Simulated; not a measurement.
# Mg2Bi2Ca, r2SCAN: a self-consistent calculation at fixed positions

Program: an electronic-structure code (development build), plane waves with its own PAW datasets. The cell is strained, with displaced atoms. It was generated, and needn't be a real material.

## Input

Lengths are in Å, energies in eV and positions fractional. Keys for the starting density, mixing and convergence are left out.

```yaml
crystal:
  lattice:
    - [2.440353, 4.210895, -0.067794]
    - [-2.209097, 4.077379, -0.047461]
    - [-0.033014, -0.108044, 7.957406]
  atoms:
    - { symbol: Mg, position: [0.404214, 0.256916, 0.657272] }
    - { symbol: Mg, position: [0.644184, 0.669054, 0.352313] }
    - { symbol: Bi, position: [0.242468, 0.341498, 0.255819] }
    - { symbol: Bi, position: [0.66428, 0.659298, 0.738346] }
    - { symbol: Ca, position: [0.916148, 0.125698, 0.986294] }
kpoints:
  mp_grid: { grid: [4, 5, 3], shift: [0.5, 0.5, 0.5] }
magnetization:
  spin_polarized: false
scf:
  occupations: { method: fermi_dirac }
  lower_state_search: "off"
hamiltonian:
  pseudopotentials: { kind: paw }
  xc: r2scan
basis:
  ecutwfc: 500
```

## Result

- Free energy: -30498.7695 eV per cell, -6099.7539 eV per atom (its zero depends on the PAW datasets)
- Energy extrapolated to zero smearing: -30498.7695 eV per cell
- Valence electrons: 60
- k-points at the start of the run: 30
- Spin: not polarised

Electrons near each atom are the smooth valence density's integral over a sphere (radii in Å: Mg 1.40, Bi 1.40, Ca 1.40). The spheres may overlap, only waves up to 11 Å⁻¹ are summed, and the values aren't ionic charges.

| Atom | Electrons |
|---|---|
| Mg 1 | 8.99 |
| Mg 2 | 8.92 |
| Bi 3 | 13.10 |
| Bi 4 | 13.18 |
| Ca 5 | 8.38 |

Long-wave Fourier components of the smooth valence density, as the integral over the cell of the density times exp(-iG·r), in electrons:

| h k l | d, Å | Re | Im |
|---|---|---|---|
| 0 0 1 | 7.955 | -3.33 | 1.01 |
| 1 0 0 | 4.151 | -10.4 | 3.74 |
| 1 1 0 | 4.138 | -14.5 | -6.59 |
| 0 0 2 | 3.978 | -19.1 | 0.76 |
| 0 1 0 | 3.956 | -10.5 | -5.75 |
| 1 1 -1 | 3.712 | 8.18 | -4.19 |
| 1 0 -1 | 3.711 | 22.2 | 8.26 |
| 1 0 1 | 3.650 | 2.38 | -4.66 |
| 1 1 1 | 3.631 | 13.2 | 2.97 |
| 0 1 -1 | 3.551 | 11.1 | -7.69 |
| 0 1 1 | 3.533 | 3.54 | -1.50 |
| 1 1 -2 | 2.907 | 6.80 | -0.69 |
| 1 0 -2 | 2.901 | 19.5 | 1.17 |
| 1 0 2 | 2.843 | 3.60 | 6.24 |

This state isn't known to be the ground state.
